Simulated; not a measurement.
# FCd, PBE: a self-consistent calculation at fixed positions

Program: an electronic-structure code (development build), plane waves with its own PAW datasets. The cell is a known structure type with other elements put in, then strained and with its atoms displaced. It was generated, and needn't be a real material.

## Input

Lengths are in Å, energies in eV and positions fractional. Keys for the starting density, mixing and convergence are left out.

```yaml
crystal:
  lattice:
    - [3.149793, 0.031038, 0.005076]
    - [0.031038, 3.020684, 0.046163]
    - [0.005076, 0.046163, 3.11935]
  atoms:
    - { symbol: F, position: [0.499879, 0.503102, 0.516167] }
    - { symbol: Cd, position: [0.997684, 0.983457, 0.011879] }
kpoints:
  mp_grid: { grid: [6, 6, 6], shift: [0.0, 0.5, 0.0] }
magnetization:
  spin_polarized: false
scf:
  occupations: { method: fermi_dirac, width: 0.0282 }
  lower_state_search: "off"
hamiltonian:
  pseudopotentials: { kind: paw }
  xc: pbe
basis:
  ecutwfc: 420
```

## Result

- Free energy: -9062.3384 eV per cell, -4531.1692 eV per atom (its zero depends on the PAW datasets)
- Energy extrapolated to zero smearing: -9062.3375 eV per cell
- Valence electrons: 27
- k-points at the start of the run: 108
- Spin: not polarised

Electrons near each atom are the smooth valence density's integral over a sphere (radii in Å: F 0.96, Cd 1.40). The spheres may overlap, only waves up to 11 Å⁻¹ are summed, and the values aren't ionic charges.

| Atom | Electrons |
|---|---|
| F 1 | 6.64 |
| Cd 2 | 18.54 |

Long-wave Fourier components of the smooth valence density, as its integral over the cell times exp(-iG·r), in electrons:

| h k l | d, Å | Re | Im |
|---|---|---|---|
| 1 0 0 | 3.149 | 8.23 | 0.20 |
| 0 0 1 | 3.118 | 8.17 | -0.46 |
| 0 1 0 | 3.019 | 7.90 | 1.50 |
| 1 0 1 | 2.219 | 14.8 | -1.07 |
| 1 0 -1 | 2.213 | 14.8 | 1.38 |
| 0 1 1 | 2.202 | 14.7 | -0.23 |
| 1 1 0 | 2.202 | 14.7 | 1.14 |
| 1 -1 0 | 2.158 | 14.4 | -0.82 |
| 0 1 -1 | 2.137 | 14.1 | 2.13 |
| 1 1 1 | 1.819 | 4.70 | 0.78 |
| 1 -1 -1 | 1.791 | 4.59 | -0.54 |
| 1 1 -1 | 1.779 | 4.38 | 1.24 |
| 1 -1 1 | 1.758 | 4.34 | -1.00 |
| 2 0 0 | 1.575 | 9.34 | 0.19 |

This state isn't known to be the ground state.
